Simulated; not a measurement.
# Ni2Si2Yb, r2SCAN: a self-consistent calculation at fixed positions

Program: an electronic-structure code (development build), plane waves with its own PAW datasets. The cell is strained, with displaced atoms. It was generated, and needn't be a real material.

## Input

Lengths are in Å, energies in eV and positions fractional. Keys for the starting density, mixing and convergence are left out.

```yaml
crystal:
  lattice:
    - [0.019076, 4.004901, -0.007592]
    - [3.98905, 0.019076, -0.050867]
    - [2.066101, 2.021247, -4.878146]
  atoms:
    - { symbol: Ni, position: [0.768633, 0.24627, 0.504201] }
    - { symbol: Ni, position: [0.230804, 0.726102, 0.525928] }
    - { symbol: Si, position: [0.377596, 0.40051, 0.247062] }
    - { symbol: Si, position: [0.613153, 0.613052, 0.761413] }
    - { symbol: Yb, position: [0.992517, 0.967538, 0.011384] }
kpoints:
  mp_grid: { grid: [5, 5, 4], shift: [0.0, 0.0, 0.0] }
magnetization:
  spin_polarized: false
scf:
  occupations: { method: fermi_dirac, width: 0.0229 }
  lower_state_search: standard
hamiltonian:
  pseudopotentials: { kind: paw }
  xc: r2scan
basis:
  ecutwfc: 500
```

## Result

- Free energy: -26778.0685 eV per cell, -5355.6137 eV per atom (its zero depends on the PAW datasets)
- Energy extrapolated to zero smearing: -26778.0640 eV per cell
- Valence electrons: 68
- k-points at the start of the run: 51
- Spin: not polarised

Electrons near each atom are the smooth valence density's integral over a sphere (radii in Å: Ni 1.38, Si 1.40, Yb 1.40). The spheres may overlap, only waves up to 11 Å⁻¹ are summed, and the values aren't ionic charges.

| Atom | Electrons |
|---|---|
| Ni 1 | 17.86 |
| Ni 2 | 17.87 |
| Si 3 | 3.66 |
| Si 4 | 3.72 |
| Yb 5 | 22.07 |

Long-wave Fourier components of the smooth valence density, as its integral over the cell times exp(-iG·r), in electrons:

| h k l | d, Å | Re | Im |
|---|---|---|---|
| 0 0 1 | 4.848 | -11.4 | 1.58 |
| 0 1 1 | 3.722 | 15.8 | 2.61 |
| 1 0 1 | 3.706 | 14.3 | -0.32 |
| 1 0 0 | 3.697 | 19.3 | 0.79 |
| 0 1 0 | 3.655 | 13.3 | 3.67 |
| 1 1 1 | 2.839 | -9.00 | 2.92 |
| 1 -1 0 | 2.812 | -9.00 | -0.07 |
| 0 1 2 | 2.543 | 17.4 | 0.62 |
| 1 0 2 | 2.519 | 14.8 | -1.33 |
| 1 0 -1 | 2.511 | 10.6 | 1.32 |
| 0 1 -1 | 2.480 | 17.6 | 4.50 |
| 1 1 2 | 2.473 | 38.6 | -0.91 |
| 1 -1 -1 | 2.449 | 38.4 | -1.00 |
| 1 1 0 | 2.428 | 37.6 | 5.62 |

This state isn't known to be the ground state.
